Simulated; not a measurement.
# Mn2P2, PBEsol: a self-consistent calculation at fixed positions

Program: an electronic-structure code (development build), plane waves with its own PAW datasets. The cell is a known structure type with other elements put in, at an estimated volume. It was generated, and needn't be a real material.

## Input

Lengths are in Å, energies in eV and positions fractional. Keys for the starting density, mixing and convergence are left out.

```yaml
crystal:
  lattice:
    - [5.12376529, 2.56188265, 2.56188265]
    - [2.56188265, 5.12376529, 2.56188265]
    - [2.56188265, 2.56188265, 5.12376529]
  atoms:
    - { symbol: Mn, position: [0.0, 0.0, 0.0], spin: 4.0 }
    - { symbol: Mn, position: [0.5, 0.5, 0.5], spin: 4.0 }
    - { symbol: P, position: [0.25, 0.25, 0.25] }
    - { symbol: P, position: [0.75, 0.75, 0.75] }
kpoints:
  mp_grid: { grid: [6, 6, 6], shift: [0.5, 0.5, 0.5] }
magnetization:
  spin_polarized: true
scf:
  occupations: { method: fermi_dirac }
hamiltonian:
  pseudopotentials: { kind: paw }
  xc: pbesol
basis:
  ecutwfc: 420
```

## Result

- Free energy: -9217.7972 eV per cell, -2304.4493 eV per atom (its zero depends on the PAW datasets)
- Energy extrapolated to zero smearing: -9217.7605 eV per cell
- Valence electrons: 40
- k-points at the start of the run: 28
- Spin: collinear
- Total spin moment of the cell: about 7.3 μB

Electrons near each atom are the smooth valence density's integral over a sphere (radii in Å: Mn 1.40, P 1.39). The spheres may overlap, only waves up to 11 Å⁻¹ are summed, and the values aren't ionic charges. The spin moments are the program's own, from other spheres that don't overlap.

| Atom | Electrons | Spin moment, μB |
|---|---|---|
| Mn 1 | 14.19 | 3.56 |
| Mn 2 | 14.19 | 3.56 |
| P 3 | 4.51 | -0.10 |
| P 4 | 4.51 | -0.10 |

Long-wave Fourier components of the smooth valence density, as the integral over the cell of the density times exp(-iG·r), in electrons:

| h k l | d, Å | Re | Im |
|---|---|---|---|
| 2 2 2 | 2.958 | 17.1 | 0.00 |
| 0 1 1 | 2.958 | 17.1 | 0.00 |
| 1 0 1 | 2.958 | 17.1 | 0.00 |
| 1 1 0 | 2.958 | 17.1 | 0.00 |
| 1 1 2 | 2.562 | 20.8 | 0.00 |
| 1 2 1 | 2.562 | 20.8 | 0.00 |
| 2 1 1 | 2.562 | 20.8 | 0.00 |
| 3 2 3 | 1.812 | 13.6 | 0.00 |
| 2 3 3 | 1.812 | 13.6 | 0.00 |
| 3 3 2 | 1.812 | 13.6 | 0.00 |
| 0 1 -1 | 1.812 | 13.6 | 0.00 |
| 1 0 -1 | 1.812 | 13.6 | 0.00 |
| 1 -1 0 | 1.812 | 13.6 | 0.00 |
| 3 3 4 | 1.545 | 11.3 | 0.00 |

This state isn't known to be the ground state.
